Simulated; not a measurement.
# Eu2As2In2, PBE +U with spin-orbit coupling: a self-consistent calculation at fixed positions

Program: an electronic-structure code (development build), plane waves with its own PAW datasets. The cell is a known structure type with other elements put in, at an estimated volume. It was generated, and needn't be a real material.

## Input

Lengths are in Å, energies in eV and positions fractional. Keys for the starting density, mixing and convergence are left out.

```yaml
crystal:
  lattice:
    - [2.348887, 4.068392, 0.0]
    - [-2.348887, 4.068392, 0.0]
    - [0.0, 0.0, 8.433317]
  atoms:
    - { symbol: Eu, position: [0.0, 0.0, 0.0] }
    - { symbol: Eu, position: [0.0, 0.0, 0.5] }
    - { symbol: As, position: [0.3333, 0.3334, 0.25] }
    - { symbol: As, position: [0.6666, 0.6667, 0.75] }
    - { symbol: In, position: [0.3333, 0.3334, 0.75] }
    - { symbol: In, position: [0.6666, 0.6667, 0.25] }
kpoints:
  mp_grid: { grid: [5, 5, 2], shift: [0.0, 0.0, 0.0] }
magnetization:
  noncollinear: true
  spin_orbit: true
scf:
  occupations: { method: fermi_dirac, width: 0.0509 }
hamiltonian:
  pseudopotentials: { kind: paw_fr }
  xc: pbe
  hubbard:
    projectors: all-electron-ortho-atomic
    sites: [{ species: Eu, l: f, u: 3.42, j: 0.61 }]
basis:
  ecutwfc: 420
```

## Result

- Free energy: -38458.5181 eV per cell, -6409.7530 eV per atom (its zero depends on the PAW datasets)
- Energy extrapolated to zero smearing: -38458.4757 eV per cell
- Valence electrons: 90
- k-points at the start of the run: 18
- Spin: spinor wavefunctions, with every site's spin moment under 0.01 μB

Electrons near each atom are the smooth valence density's integral over a sphere (radii in Å: Eu 1.40, As 1.40, In 1.40). The spheres may overlap, only waves up to 11 Å⁻¹ are summed, and the values aren't ionic charges.

| Atom | Electrons |
|---|---|
| Eu 1 | 14.56 |
| Eu 2 | 14.56 |
| As 3 | 13.99 |
| As 4 | 13.99 |
| In 5 | 11.58 |
| In 6 | 11.58 |

Eigenvalues of the Hubbard occupation matrices (spin and orbital together):

- Eu 1 4f: 0.01 0.01 0.02 0.02 0.02 0.02 0.10 0.10 1.00 1.00 1.00 1.00 1.00 1.00
- Eu 2 4f: 0.01 0.01 0.02 0.02 0.02 0.02 0.10 0.10 1.00 1.00 1.00 1.00 1.00 1.00

Long-wave Fourier components of the smooth valence density, as its integral over the cell times exp(-iG·r), in electrons:

| h k l | d, Å | Re | Im |
|---|---|---|---|
| 0 0 2 | 4.217 | -18.9 | 0.00 |
| 1 1 0 | 4.068 | 2.48 | 0.00 |
| 0 1 0 | 4.068 | 2.47 | 0.01 |
| 1 0 0 | 4.068 | 2.47 | -0.01 |
| 1 1 1 | 3.664 | 4.27 | 0.00 |
| 1 1 -1 | 3.664 | -4.27 | 0.00 |
| 0 1 1 | 3.664 | -4.27 | 0.00 |
| 0 1 -1 | 3.664 | 4.27 | 0.00 |
| 1 0 1 | 3.664 | -4.27 | 0.00 |
| 1 0 -1 | 3.664 | 4.27 | 0.00 |
| 1 1 2 | 2.928 | 35.8 | 0.00 |
| 1 1 -2 | 2.928 | 35.8 | 0.00 |
| 0 1 2 | 2.928 | 35.8 | -0.01 |
| 0 1 -2 | 2.928 | 35.8 | -0.01 |

A later search on this cell and these settings reached a lower state, so the state above isn't the ground state.
